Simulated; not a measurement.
# O8Cu2Cl4, a composed functional: a self-consistent calculation at fixed positions

Program: an electronic-structure code (development build), plane waves with its own PAW datasets. The cell is a known structure type with other elements put in, at an estimated volume. It was generated, and needn't be a real material.

## Input

Lengths are in Å, energies in eV and positions fractional. Keys for the starting density, mixing and convergence are left out.

```yaml
crystal:
  lattice:
    - [0.0, 4.41466508, 4.41466508]
    - [4.41466508, 0.0, 4.41466508]
    - [4.41466508, 4.41466508, 0.0]
  atoms:
    - { symbol: O, position: [0.375, 0.375, 0.375] }
    - { symbol: O, position: [0.375, 0.875, 0.875] }
    - { symbol: O, position: [0.375, 0.375, 0.875] }
    - { symbol: O, position: [0.875, 0.375, 0.875] }
    - { symbol: O, position: [0.875, 0.375, 0.375] }
    - { symbol: O, position: [0.875, 0.875, 0.875] }
    - { symbol: O, position: [0.375, 0.875, 0.375] }
    - { symbol: O, position: [0.875, 0.875, 0.375] }
    - { symbol: Cu, position: [0.0, 0.0, 0.0] }
    - { symbol: Cu, position: [0.25, 0.25, 0.25] }
    - { symbol: Cl, position: [0.625, 0.625, 0.625] }
    - { symbol: Cl, position: [0.125, 0.625, 0.625] }
    - { symbol: Cl, position: [0.625, 0.625, 0.125] }
    - { symbol: Cl, position: [0.625, 0.125, 0.625] }
kpoints:
  mp_grid: { grid: [4, 4, 4], shift: [0.0, 0.0, 0.0] }
magnetization:
  spin_polarized: false
scf:
  occupations: { method: methfessel_paxton, width: 0.0794 }
  lower_state_search: "off"
hamiltonian:
  pseudopotentials: { kind: paw }
  xc: { exchange: { b88: 0.88, rpbe: 0.12 }, correlation: pbesol }
basis:
  ecutwfc: 420
```

## Result

- Free energy: -22149.0654 eV per cell, -1582.0761 eV per atom (its zero depends on the PAW datasets)
- Energy extrapolated to zero smearing: -22149.0643 eV per cell
- Valence electrons: 114
- k-points at the start of the run: 8
- Spin: not polarised

Electrons near each atom are the smooth valence density's integral over a sphere (radii in Å: O 0.95, Cu 1.40, Cl 1.28). The spheres may overlap, only waves up to 11 Å⁻¹ are summed, and the values aren't ionic charges.

| Atom | Electrons |
|---|---|
| O 1 | 5.42 |
| O 2 | 5.42 |
| O 3 | 5.42 |
| O 4 | 5.42 |
| O 5 | 5.42 |
| O 6 | 5.42 |
| O 7 | 5.42 |
| O 8 | 5.42 |
| Cu 9 | 19.12 |
| Cu 10 | 19.12 |
| Cl 11 | 5.97 |
| Cl 12 | 5.97 |
| Cl 13 | 5.97 |
| Cl 14 | 5.97 |

Long-wave Fourier components of the smooth valence density, as its integral over the cell times exp(-iG·r), in electrons:

| h k l | d, Å | Re | Im |
|---|---|---|---|
| 0 1 0 | 5.098 | 9.48 | -9.48 |
| 1 0 0 | 5.098 | 9.48 | -9.48 |
| 1 1 1 | 5.098 | 9.48 | 9.48 |
| 0 0 1 | 5.098 | 9.48 | -9.48 |
| 1 -1 0 | 3.122 | 29.3 | 0.00 |
| 0 1 -1 | 3.122 | 29.3 | 0.00 |
| 1 0 -1 | 3.122 | 29.3 | 0.00 |
| 1 1 2 | 3.122 | 29.3 | 0.00 |
| 1 2 1 | 3.122 | 29.3 | 0.00 |
| 2 1 1 | 3.122 | 29.3 | 0.00 |
| 0 2 1 | 2.662 | 17.5 | 17.5 |
| 2 0 1 | 2.662 | 17.5 | 17.5 |
| 1 -1 1 | 2.662 | 17.5 | -17.5 |
| 1 -1 -1 | 2.662 | 17.5 | 17.5 |

This state isn't known to be the ground state.
